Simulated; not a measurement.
# MnSe, a composed functional: a self-consistent calculation at fixed positions

Program: an electronic-structure code (development build), plane waves with its own PAW datasets. The cell is strained, with displaced atoms. It was generated, and needn't be a real material.

## Input

Lengths are in Å, energies in eV and positions fractional. Keys for the starting density, mixing and convergence are left out.

```yaml
crystal:
  lattice:
    - [-0.007866, 2.724243, 2.731979]
    - [2.728685, 0.001221, 2.722892]
    - [2.733491, 2.719963, -0.003586]
  atoms:
    - { symbol: Mn, position: [2.3e-05, 0.971091, 0.987072], spin: 4.5 }
    - { symbol: Se, position: [0.507646, 0.528838, 0.464624], spin: 0.0 }
kpoints:
  mp_grid: { grid: [3, 3, 3], shift: [0, 0, 0] }
magnetization:
  spin_polarized: true
scf:
  occupations: { method: fermi_dirac }
hamiltonian:
  pseudopotentials: { kind: paw }
  xc:
    exchange: pbe
    correlation: pbe
    exx: { coeff: 0.2, omega: 0.322 }
basis:
  ecutwfc: 420
```

## Result

The hybrid ran on the mesh above. Its free energy and density were then corrected to a 6×6×6 mesh, by adding the change that a PBE run showed between the two meshes.

- Free energy: -9369.9321 eV per cell, -4684.9660 eV per atom (its zero depends on the PAW datasets)
- Valence electrons: 31
- k-points at the start of the run: 14
- Spin: collinear
- Total spin moment of the cell: about 5.2 μB

Electrons near each atom are the smooth valence density's integral over a sphere (radii in Å: Mn 1.40, Se 1.40). The spheres may overlap, only waves up to 11 Å⁻¹ are summed, and the values aren't ionic charges. The spin moments are the program's own, from other spheres that don't overlap.

| Atom | Electrons | Spin moment, μB |
|---|---|---|
| Mn 1 | 13.85 | 4.43 |
| Se 2 | 15.25 | 0.14 |

Long-wave Fourier components of the smooth valence density, as its integral over the cell times exp(-iG·r), in electrons:

| h k l | d, Å | Re | Im |
|---|---|---|---|
| 1 0 0 | 3.159 | -0.72 | 0.55 |
| 0 0 1 | 3.152 | -0.48 | -1.65 |
| 1 1 1 | 3.147 | -1.09 | 2.85 |
| 0 1 0 | 3.145 | -0.71 | 3.98 |
| 0 1 1 | 2.735 | 19.6 | 2.95 |
| 1 1 0 | 2.729 | 19.5 | -0.56 |
| 1 0 1 | 2.721 | 19.7 | 2.55 |
| 1 0 -1 | 1.936 | 14.5 | -2.59 |
| 1 -1 0 | 1.930 | 14.6 | -0.34 |
| 2 1 1 | 1.929 | 14.5 | 1.49 |
| 1 1 2 | 1.928 | 14.2 | 4.06 |
| 1 2 1 | 1.927 | 13.9 | 1.76 |
| 0 1 -1 | 1.925 | 14.1 | -2.18 |
| 1 -1 -1 | 1.651 | -0.32 | -1.01 |

This state isn't known to be the ground state.
